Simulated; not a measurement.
# O4V2Li2, r2SCAN +U: a self-consistent calculation at fixed positions

Program: an electronic-structure code (development build), plane waves with its own PAW datasets. The cell is a known structure type with other elements put in, at an estimated volume. It was generated, and needn't be a real material.

## Input

Lengths are in Å, energies in eV and positions fractional. Keys for the starting density, mixing and convergence are left out.

```yaml
crystal:
  lattice:
    - [-0.66440912, 4.02962336, -4.91820743]
    - [2.50325128, -1.34320779, 0.0]
    - [0.66440912, 1.34320779, 4.91820743]
  atoms:
    - { symbol: O, position: [0.2415, 0.761, 0.0365], spin: 0.0 }
    - { symbol: O, position: [0.7415, 0.761, 0.5365], spin: 0.0 }
    - { symbol: O, position: [0.2585, 0.239, 0.4635], spin: 0.0 }
    - { symbol: O, position: [0.7585, 0.239, 0.9635], spin: 0.0 }
    - { symbol: V, position: [0.0, 0.0, 0.0], spin: 2.0 }
    - { symbol: V, position: [0.5, 0.0, 0.5], spin: -2.0 }
    - { symbol: Li, position: [0.0, 0.5, 0.5], spin: 0.0 }
    - { symbol: Li, position: [0.5, 0.5, 0.0], spin: 0.0 }
kpoints:
  mp_grid: { grid: [4, 7, 5], shift: [0.5, 0.5, 0.0] }
magnetization:
  spin_polarized: true
scf:
  occupations: { method: methfessel_paxton, width: 0.1558 }
hamiltonian:
  pseudopotentials: { kind: paw }
  xc: r2scan
  hubbard:
    projectors: all-electron-ortho-atomic
    sites: [{ species: V, l: d, u_eff: 5.97 }]
basis:
  ecutwfc: 500
```

## Result

- Free energy: -8519.2041 eV per cell, -1064.9005 eV per atom (its zero depends on the PAW datasets)
- Energy extrapolated to zero smearing: -8519.2041 eV per cell
- Valence electrons: 56
- k-points at the start of the run: 70
- Spin: collinear
- Total spin moment of the cell: about 0.0 μB

Electrons near each atom are the smooth valence density's integral over a sphere (radii in Å: O 0.95, V 1.40, Li 1.40). The spheres may overlap, only waves up to 11 Å⁻¹ are summed, and the values aren't ionic charges. The spin moments are the program's own, from other spheres that don't overlap.

| Atom | Electrons | Spin moment, μB |
|---|---|---|
| O 1 | 5.98 | 0.01 |
| O 2 | 5.98 | -0.01 |
| O 3 | 5.98 | -0.01 |
| O 4 | 5.98 | 0.01 |
| V 5 | 14.14 | 1.43 |
| V 6 | 14.14 | -1.43 |
| Li 7 | 3.20 | 0.00 |
| Li 8 | 3.20 | 0.00 |

Long-wave Fourier components of the smooth valence density, as the integral over the cell of the density times exp(-iG·r), in electrons:

| h k l | d, Å | Re | Im |
|---|---|---|---|
| 1 0 -1 | 4.918 | 22.7 | 0.00 |
| 0 1 0 | 2.481 | 11.9 | 0.00 |
| 2 0 -2 | 2.459 | 4.25 | 0.00 |
| 1 -1 -1 | 2.345 | 2.74 | 0.00 |
| 2 -1 0 | 2.331 | 7.64 | 0.00 |
| 1 0 1 | 2.331 | 7.65 | 0.00 |
| 1 -1 1 | 2.264 | 1.94 | 0.00 |
| 2 0 0 | 2.264 | 1.96 | 0.00 |
| 1 1 -1 | 2.104 | 28.0 | 0.00 |
| 3 -1 -1 | 1.977 | 25.4 | 0.00 |
| 0 0 2 | 1.977 | 25.4 | 0.00 |
| 2 -1 -2 | 1.877 | 1.11 | 0.00 |
| 0 1 -2 | 1.861 | 3.41 | 0.00 |
| 3 0 -1 | 1.861 | 3.42 | 0.00 |

This state isn't known to be the ground state.
